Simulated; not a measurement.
# GeTi2, r2SCAN with spin-orbit coupling: a self-consistent calculation at fixed positions

Program: an electronic-structure code (development build), plane waves with its own PAW datasets. The cell is a known structure type with other elements put in, at an estimated volume. It was generated, and needn't be a real material.

## Input

Lengths are in Å, energies in eV and positions fractional. Keys for the starting density, mixing and convergence are left out.

```yaml
crystal:
  lattice:
    - [0.0, 3.105471, 3.105471]
    - [3.105471, 0.0, 3.105471]
    - [3.105471, 3.105471, 0.0]
  atoms:
    - { symbol: Ge, position: [0.0, 0.0, 0.0] }
    - { symbol: Ti, position: [0.25, 0.25, 0.25], spin: 1, spin_axis: [0.96501, -0.1646, 0.20412] }
    - { symbol: Ti, position: [0.75, 0.75, 0.75], spin: 1, spin_axis: [0.96501, -0.1646, 0.20412] }
kpoints:
  mp_grid: { grid: [5, 5, 5], shift: [0.0, 0.0, 0.0] }
magnetization:
  noncollinear: true
  spin_orbit: true
scf:
  occupations: { method: fermi_dirac }
hamiltonian:
  pseudopotentials: { kind: paw_fr }
  xc: r2scan
basis:
  ecutwfc: 500
```

## Result

- Free energy: -9308.3523 eV per cell, -3102.7841 eV per atom (its zero depends on the PAW datasets)
- Energy extrapolated to zero smearing: -9308.3159 eV per cell
- Valence electrons: 38
- k-points at the start of the run: 63
- Spin: spinor wavefunctions
- Total spin moment of the cell: about (1.6, -0.3, 0.3) μB

Electrons near each atom are the smooth valence density's integral over a sphere (radii in Å: Ge 1.40, Ti 1.40). The spheres may overlap, only waves up to 11 Å⁻¹ are summed, and the values aren't ionic charges. The spin moments are the program's own, under a smooth weight round each atom that overlaps its neighbours', so an atom can show some of a neighbour's spin and they needn't add up to the total.

| Atom | Electrons | Spin moment (x, y, z), μB |
|---|---|---|
| Ge 1 | 13.38 | -0.02, 0.00, 0.00 |
| Ti 2 | 10.66 | 0.60, -0.10, 0.13 |
| Ti 3 | 10.66 | 0.60, -0.10, 0.13 |

Long-wave Fourier components of the smooth valence density, as its integral over the cell times exp(-iG·r), in electrons:

| h k l | d, Å | Re | Im |
|---|---|---|---|
| 0 0 1 | 3.586 | 10.7 | 0.00 |
| 0 1 0 | 3.586 | 10.7 | 0.00 |
| 1 0 0 | 3.586 | 10.7 | 0.00 |
| 1 1 1 | 3.586 | 10.7 | 0.00 |
| 0 1 1 | 3.106 | -4.90 | 0.00 |
| 1 0 1 | 3.106 | -4.90 | 0.00 |
| 1 1 0 | 3.106 | -4.90 | 0.00 |
| 0 1 -1 | 2.196 | 18.6 | 0.00 |
| 1 0 -1 | 2.196 | 18.6 | 0.00 |
| 1 1 2 | 2.196 | 18.6 | 0.00 |
| 1 2 1 | 2.196 | 18.6 | 0.00 |
| 1 -1 0 | 2.196 | 18.6 | 0.00 |
| 2 1 1 | 2.196 | 18.6 | 0.00 |
| 1 1 -1 | 1.873 | 6.78 | 0.00 |

This state isn't known to be the ground state.
